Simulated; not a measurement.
# Cl4N4Ti4, a composed functional: a self-consistent calculation at fixed positions

Program: an electronic-structure code (development build), plane waves with its own PAW datasets. The cell is strained, with displaced atoms. It was generated, and needn't be a real material.

## Input

Lengths are in Å, energies in eV and positions fractional. Keys for the starting density, mixing and convergence are left out.

```yaml
crystal:
  lattice:
    - [3.951158, 3.261768, 0.009816]
    - [-4.001138, 3.322164, 0.0636]
    - [-0.053299, 0.087917, 7.689289]
  atoms:
    - { symbol: Cl, position: [0.983145, 0.975529, 0.320885] }
    - { symbol: Cl, position: [0.546643, 0.49263, 0.314983] }
    - { symbol: Cl, position: [0.486444, 0.03204, 0.670657] }
    - { symbol: Cl, position: [0.015812, 0.489707, 0.677054] }
    - { symbol: "N", position: [0.000254, 0.001072, 0.938767] }
    - { symbol: "N", position: [0.514228, 0.509519, 0.94661] }
    - { symbol: "N", position: [0.497209, 0.992323, 0.055295] }
    - { symbol: "N", position: [0.002652, 0.487609, 0.059254] }
    - { symbol: Ti, position: [0.249688, 0.256748, 0.094623] }
    - { symbol: Ti, position: [0.742385, 0.744492, 0.109877] }
    - { symbol: Ti, position: [0.764349, 0.22904, 0.897614] }
    - { symbol: Ti, position: [0.281134, 0.759289, 0.896625] }
kpoints:
  mp_grid: { grid: [4, 4, 3], shift: [0.5, 0.0, 0.5] }
magnetization:
  spin_polarized: false
scf:
  occupations: { method: methfessel_paxton, width: 0.0218 }
  lower_state_search: "off"
hamiltonian:
  pseudopotentials: { kind: paw }
  xc: { exchange: pbe, correlation: pbe }
basis:
  ecutwfc: 420
```

## Result

- Free energy: -15870.0942 eV per cell, -1322.5078 eV per atom (its zero depends on the PAW datasets)
- Energy extrapolated to zero smearing: -15870.0942 eV per cell
- Valence electrons: 96
- k-points at the start of the run: 24
- Spin: not polarised

Electrons near each atom are the smooth valence density's integral over a sphere (radii in Å: Cl 1.28, N 1.02, Ti 1.40). The spheres may overlap, only waves up to 11 Å⁻¹ are summed, and the values aren't ionic charges.

| Atom | Electrons |
|---|---|
| Cl 1 | 6.30 |
| Cl 2 | 6.35 |
| Cl 3 | 6.28 |
| Cl 4 | 6.27 |
| N 5 | 4.97 |
| N 6 | 4.97 |
| N 7 | 5.01 |
| N 8 | 4.92 |
| Ti 9 | 11.55 |
| Ti 10 | 11.77 |
| Ti 11 | 11.65 |
| Ti 12 | 11.56 |

Long-wave Fourier components of the smooth valence density, as its integral over the cell times exp(-iG·r), in electrons:

| h k l | d, Å | Re | Im |
|---|---|---|---|
| 0 0 1 | 7.687 | 41.4 | -0.17 |
| 0 1 0 | 5.108 | 0.92 | -0.68 |
| 1 0 0 | 5.033 | -1.15 | 1.55 |
| 0 1 1 | 4.306 | 2.69 | 1.62 |
| 1 0 1 | 4.228 | 1.84 | -0.75 |
| 0 1 -1 | 4.204 | -1.64 | -1.69 |
| 1 0 -1 | 4.194 | -4.31 | -0.33 |
| 1 -1 0 | 3.975 | 0.29 | 1.74 |
| 0 0 2 | 3.844 | 10.3 | -0.52 |
| 1 -1 -1 | 3.551 | 2.96 | 32.6 |
| 1 -1 1 | 3.512 | -1.65 | -24.4 |
| 1 1 0 | 3.291 | -0.49 | -2.39 |
| 0 1 2 | 3.110 | -0.33 | 1.30 |
| 1 0 2 | 3.068 | -2.29 | -1.53 |

This state isn't known to be the ground state.
